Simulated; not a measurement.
# RbP, PBE: a self-consistent calculation at fixed positions

Program: an electronic-structure code (development build), plane waves with its own PAW datasets. The cell is a known structure type with other elements put in, then strained and with its atoms displaced. It was generated, and needn't be a real material.

## Input

Lengths are in Å, energies in eV and positions fractional. Keys for the starting density, mixing and convergence are left out.

```yaml
crystal:
  lattice:
    - [0.020774, 3.138633, 3.077366]
    - [3.158048, 0.0016, 3.09654]
    - [3.158504, 3.158263, 0.001144]
  atoms:
    - { symbol: Rb, position: [0.976055, 0.011902, 0.005508] }
    - { symbol: P, position: [0.497202, 0.515261, 0.48972] }
kpoints:
  mp_grid: { grid: [5, 5, 5], shift: [0.0, 0.5, 0.0] }
magnetization:
  spin_polarized: false
scf:
  occupations: { method: fermi_dirac }
  lower_state_search: "off"
hamiltonian:
  pseudopotentials: { kind: paw }
  xc: pbe
basis:
  ecutwfc: 420
```

## Result

- Free energy: -4021.0865 eV per cell, -2010.5432 eV per atom (its zero depends on the PAW datasets)
- Energy extrapolated to zero smearing: -4021.0010 eV per cell
- Valence electrons: 14
- k-points at the start of the run: 63
- Spin: not polarised

Electrons near each atom are the smooth valence density's integral over a sphere (radii in Å: Rb 1.40, P 1.39). The spheres may overlap, only waves up to 11 Å⁻¹ are summed, and the values aren't ionic charges.

| Atom | Electrons |
|---|---|
| Rb 1 | 7.54 |
| P 2 | 4.07 |

Long-wave Fourier components of the smooth valence density, as its integral over the cell times exp(-iG·r), in electrons:

| h k l | d, Å | Re | Im |
|---|---|---|---|
| 1 1 1 | 3.619 | 2.66 | 0.24 |
| 0 0 1 | 3.618 | 2.67 | -0.34 |
| 0 1 0 | 3.618 | 2.65 | -0.15 |
| 1 0 0 | 3.588 | 2.60 | 0.72 |
| 0 1 1 | 3.148 | 6.32 | -0.54 |
| 1 0 1 | 3.148 | 6.31 | 0.67 |
| 1 1 0 | 3.086 | 6.16 | 0.17 |
| 1 1 2 | 2.233 | 3.08 | 0.05 |
| 1 -1 0 | 2.218 | 2.97 | 0.61 |
| 1 2 1 | 2.211 | 3.01 | -0.15 |
| 0 1 -1 | 2.210 | 3.00 | -0.20 |
| 2 1 1 | 2.197 | 2.91 | 0.45 |
| 1 0 -1 | 2.197 | 2.91 | 0.41 |
| 1 2 2 | 1.901 | 1.39 | -0.10 |

This state isn't known to be the ground state.
